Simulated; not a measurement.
# Hg2O2S2, PBE: a self-consistent calculation at fixed positions

Program: an electronic-structure code (development build), plane waves with its own PAW datasets. The cell is a known structure type with other elements put in, then strained and with its atoms displaced. It was generated, and needn't be a real material.

## Input

Lengths are in Å, energies in eV and positions fractional. Keys for the starting density, mixing and convergence are left out.

```yaml
crystal:
  lattice:
    - [4.957365, -0.018022, -0.000412]
    - [-0.021643, 5.858424, -0.011546]
    - [-0.000305, -0.007118, 3.622226]
  atoms:
    - { symbol: Hg, position: [0.309817, 0.000939, 0.080757] }
    - { symbol: Hg, position: [0.690056, 0.433863, 0.56127] }
    - { symbol: O, position: [0.035489, 0.385587, 0.004522] }
    - { symbol: O, position: [0.932532, 0.852316, 0.530852] }
    - { symbol: S, position: [0.454452, 0.622971, 0.929013] }
    - { symbol: S, position: [0.551862, 0.136114, 0.41072] }
kpoints:
  mp_grid: { grid: [4, 3, 5], shift: [0.0, 0.0, 0.5] }
magnetization:
  spin_polarized: false
scf:
  occupations: { method: fermi_dirac }
  lower_state_search: "off"
hamiltonian:
  pseudopotentials: { kind: paw }
  xc: pbe
basis:
  ecutwfc: 420
```

## Result

- Free energy: -30550.4754 eV per cell, -5091.7459 eV per atom (its zero depends on the PAW datasets)
- Energy extrapolated to zero smearing: -30550.3998 eV per cell
- Valence electrons: 64
- k-points at the start of the run: 31
- Spin: not polarised

Electrons near each atom are the smooth valence density's integral over a sphere (radii in Å: Hg 1.40, O 0.95, S 1.32). The spheres may overlap, only waves up to 11 Å⁻¹ are summed, and the values aren't ionic charges.

| Atom | Electrons |
|---|---|
| Hg 1 | 19.13 |
| Hg 2 | 19.27 |
| O 3 | 5.33 |
| O 4 | 5.28 |
| S 5 | 5.54 |
| S 6 | 7.01 |

Long-wave Fourier components of the smooth valence density, as its integral over the cell times exp(-iG·r), in electrons:

| h k l | d, Å | Re | Im |
|---|---|---|---|
| 0 1 0 | 5.858 | 0.34 | -6.55 |
| 1 0 0 | 4.957 | -10.1 | 1.20 |
| 1 -1 0 | 3.798 | -5.69 | -25.2 |
| 1 1 0 | 3.771 | 3.31 | -19.4 |
| 0 0 1 | 3.622 | -0.50 | -1.15 |
| 0 1 -1 | 3.086 | 13.4 | 13.3 |
| 0 1 1 | 3.075 | 11.8 | -9.96 |
| 0 2 0 | 2.929 | 19.4 | 12.3 |
| 1 0 -1 | 2.925 | 9.87 | -25.5 |
| 1 0 1 | 2.924 | -8.88 | -22.8 |
| 1 -1 1 | 2.624 | -8.26 | 12.5 |
| 1 -1 -1 | 2.618 | -4.75 | 4.82 |
| 1 1 -1 | 2.616 | -11.5 | -16.1 |
| 1 1 1 | 2.609 | -14.5 | -3.41 |

This state isn't known to be the ground state.
